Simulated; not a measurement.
# SiNaH3, a composed functional: a self-consistent calculation at fixed positions

Program: an electronic-structure code (development build), plane waves with its own PAW datasets. The cell is a known structure type with other elements put in, then strained and with its atoms displaced. It was generated, and needn't be a real material.

## Input

Lengths are in Å, energies in eV and positions fractional. Keys for the starting density, mixing and convergence are left out.

```yaml
crystal:
  lattice:
    - [3.594316, 0.033243, -0.019558]
    - [0.033243, 3.569169, -0.012212]
    - [-0.019558, -0.012212, 3.528244]
  atoms:
    - { symbol: Si, position: [0.000997, 0.99423, 0.028754] }
    - { symbol: Na, position: [0.513776, 0.528361, 0.511634] }
    - { symbol: H, position: [0.502148, 0.983306, 0.031706] }
    - { symbol: H, position: [0.998842, 0.522653, 0.022401] }
    - { symbol: H, position: [0.019951, 0.01177, 0.495824] }
kpoints:
  mp_grid: { grid: [5, 5, 5], shift: [0.0, 0.5, 0.0] }
magnetization:
  spin_polarized: false
scf:
  occupations: { method: cold, width: 0.0623 }
  lower_state_search: "off"
hamiltonian:
  pseudopotentials: { kind: paw }
  xc: { exchange: { b88: 0.86, rpbe: 0.14 }, correlation: pbe }
basis:
  ecutwfc: 420
```

## Result

- Free energy: -2173.5389 eV per cell, -434.7078 eV per atom (its zero depends on the PAW datasets)
- Energy extrapolated to zero smearing: -2173.5390 eV per cell
- Valence electrons: 16
- k-points at the start of the run: 63
- Spin: not polarised

Electrons near each atom are the smooth valence density's integral over a sphere (radii in Å: Si 1.40, Na 1.40, H 0.66). The spheres may overlap, only waves up to 11 Å⁻¹ are summed, and the values aren't ionic charges.

| Atom | Electrons |
|---|---|
| Si 1 | 3.71 |
| Na 2 | 8.33 |
| H 3 | 0.69 |
| H 4 | 0.70 |
| H 5 | 0.71 |

Long-wave Fourier components of the smooth valence density, as its integral over the cell times exp(-iG·r), in electrons:

| h k l | d, Å | Re | Im |
|---|---|---|---|
| 1 0 0 | 3.594 | -4.59 | 0.52 |
| 0 1 0 | 3.569 | -4.53 | 1.46 |
| 0 0 1 | 3.528 | -4.64 | -0.07 |
| 1 1 0 | 2.556 | 5.98 | -1.71 |
| 1 0 -1 | 2.531 | 6.13 | 0.09 |
| 0 1 -1 | 2.517 | 6.01 | -0.28 |
| 1 -1 0 | 2.509 | 6.06 | 0.49 |
| 1 0 1 | 2.504 | 5.98 | -0.97 |
| 0 1 1 | 2.501 | 5.90 | -1.47 |
| 1 1 -1 | 2.082 | -6.70 | 1.05 |
| 1 1 1 | 2.058 | -6.46 | 2.05 |
| 1 -1 -1 | 2.047 | -6.68 | -1.01 |
| 1 -1 1 | 2.042 | -6.76 | 0.02 |
| 2 0 0 | 1.797 | 5.88 | -0.94 |

This state isn't known to be the ground state.
